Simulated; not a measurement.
# Sn, PBE: a self-consistent calculation at fixed positions

Program: an electronic-structure code (development build), plane waves with its own PAW datasets. The system is an isolated atom, molecule or cluster in a periodic box.

## Input

Lengths are in Å, energies in eV and positions fractional. Keys for the starting density, mixing and convergence are left out.

```yaml
crystal:
  lattice:
    - [10.607203, 0.0, 0.0]
    - [0.0, 10.290922, 0.0]
    - [0.0, 0.0, 9.080337]
  atoms:
    - { symbol: Sn, position: [0.67296, 0.727181, 0.835126] }
kpoints:
  mp_grid: { grid: [1, 1, 1], shift: [0.0, 0.0, 0.0] }
magnetization:
  spin_polarized: false
scf:
  occupations: { method: fermi_dirac }
  lower_state_search: "off"
hamiltonian:
  pseudopotentials: { kind: paw }
  xc: pbe
basis:
  ecutwfc: 420
```

## Result

- Free energy: -6020.7596 eV per cell, -6020.7596 eV per atom (its zero depends on the PAW datasets)
- Energy extrapolated to zero smearing: -6020.5687 eV per cell
- Valence electrons: 14
- k-points at the start of the run: 1
- Spin: not polarised

Electrons near each atom are the smooth valence density's integral over a sphere (radii in Å: Sn 1.40). The spheres may overlap, only waves up to 11 Å⁻¹ are summed, and the values aren't ionic charges.

| Atom | Electrons |
|---|---|
| Sn 1 | 11.96 |

Long-wave Fourier components of the smooth valence density, as its integral over the cell times exp(-iG·r), in electrons:

| h k l | d, Å | Re | Im |
|---|---|---|---|
| 1 0 0 | 10.607 | -6.14 | 11.7 |
| 0 1 0 | 10.291 | -1.88 | 13.0 |
| 0 0 1 | 9.080 | 6.60 | 11.1 |
| 1 1 0 | 7.386 | -10.1 | -7.31 |
| 1 -1 0 | 7.386 | 11.7 | 4.16 |
| 1 0 1 | 6.898 | -12.3 | 0.62 |
| 1 0 -1 | 6.898 | 6.43 | 10.4 |
| 0 1 1 | 6.809 | -11.3 | 4.67 |
| 0 1 -1 | 6.809 | 9.52 | 7.67 |
| 1 1 1 | 5.730 | 1.08 | -11.6 |
| 1 1 -1 | 5.730 | -10.7 | 4.62 |
| 1 -1 1 | 5.730 | 2.24 | 11.4 |
| 1 -1 -1 | 5.730 | 8.93 | -7.45 |
| 2 0 0 | 5.304 | -6.41 | -9.32 |

This state isn't known to be the ground state.
